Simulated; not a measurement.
# O6NiSr2Mo, PBEsol: a self-consistent calculation at fixed positions

Program: an electronic-structure code (development build), plane waves with its own PAW datasets. The cell is a slab in vacuum. It was generated, and needn't be a real material.

## Input

Lengths are in Å, energies in eV and positions fractional. Keys for the starting density, mixing and convergence are left out.

```yaml
crystal:
  lattice:
    - [5.413837, 0.0, 0.0]
    - [2.457454, 4.866699, 0.0]
    - [0.0, 0.0, 20.8981605]
  atoms:
    - { symbol: O, position: [0.356769, 0.798667, 0.46727049] }
    - { symbol: O, position: [0.489186, 0.592301, 0.56115319] }
    - { symbol: O, position: [0.923316, 0.648948, 0.57983456] }
    - { symbol: O, position: [0.849309, 0.868854, 0.46363628] }
    - { symbol: O, position: [0.830178, 0.366701, 0.46487844] }
    - { symbol: O, position: [0.498482, 0.102372, 0.59326564] }
    - { symbol: Ni, position: [0.613997, 0.754989, 0.5152895] }
    - { symbol: Sr, position: [0.36083, 0.341691, 0.46959914] }
    - { symbol: Sr, position: [0.932318, 0.091473, 0.58195137] }
    - { symbol: Mo, position: [0.022322, 0.045478, 0.40673436] }
kpoints:
  mp_grid: { grid: [4, 4, 1], shift: [0.5, 0.0, 0.0] }
magnetization:
  spin_polarized: false
scf:
  occupations: { method: methfessel_paxton, width: 0.0337 }
  lower_state_search: "off"
hamiltonian:
  pseudopotentials: { kind: paw }
  xc: pbesol
efield:
  axis: 3
  dipole_correction: true
  amplitude: 0.083
basis:
  ecutwfc: 420
```

## Result

- Free energy: -21043.7695 eV per cell, -2104.3769 eV per atom (its zero depends on the PAW datasets)
- Energy extrapolated to zero smearing: -21043.7689 eV per cell
- Valence electrons: 88
- k-points at the start of the run: 8
- Spin: not polarised

Electrons near each atom are the smooth valence density's integral over a sphere (radii in Å: O 0.95, Ni 1.38, Sr 1.40, Mo 1.40). The spheres may overlap, only waves up to 11 Å⁻¹ are summed, and the values aren't ionic charges.

| Atom | Electrons |
|---|---|
| O 1 | 5.71 |
| O 2 | 5.60 |
| O 3 | 5.38 |
| O 4 | 5.56 |
| O 5 | 5.55 |
| O 6 | 5.35 |
| Ni 7 | 19.35 |
| Sr 8 | 8.06 |
| Sr 9 | 8.05 |
| Mo 10 | 12.58 |

Long-wave Fourier components of the smooth valence density, as its integral over the cell times exp(-iG·r), in electrons:

| h k l | d, Å | Re | Im |
|---|---|---|---|
| 0 0 1 | 20.898 | -80.6 | 1.66 |
| 0 0 2 | 10.449 | 61.2 | -2.86 |
| 0 0 3 | 6.966 | -36.4 | 2.93 |
| 0 0 4 | 5.224 | 13.6 | -1.34 |
| 0 1 0 | 4.867 | 11.1 | 12.4 |
| 1 0 0 | 4.833 | -3.18 | 13.5 |
| 0 1 1 | 4.740 | -11.2 | -16.4 |
| 0 1 -1 | 4.740 | -5.81 | -9.79 |
| 1 0 1 | 4.708 | 1.00 | -19.3 |
| 1 0 -1 | 4.708 | 8.93 | -6.50 |
| 1 1 0 | 4.627 | 2.66 | -11.6 |
| 1 1 1 | 4.518 | -3.54 | 4.91 |
| 1 1 -1 | 4.518 | 1.17 | 17.7 |
| 0 1 2 | 4.412 | 7.24 | 20.1 |

This state isn't known to be the ground state.
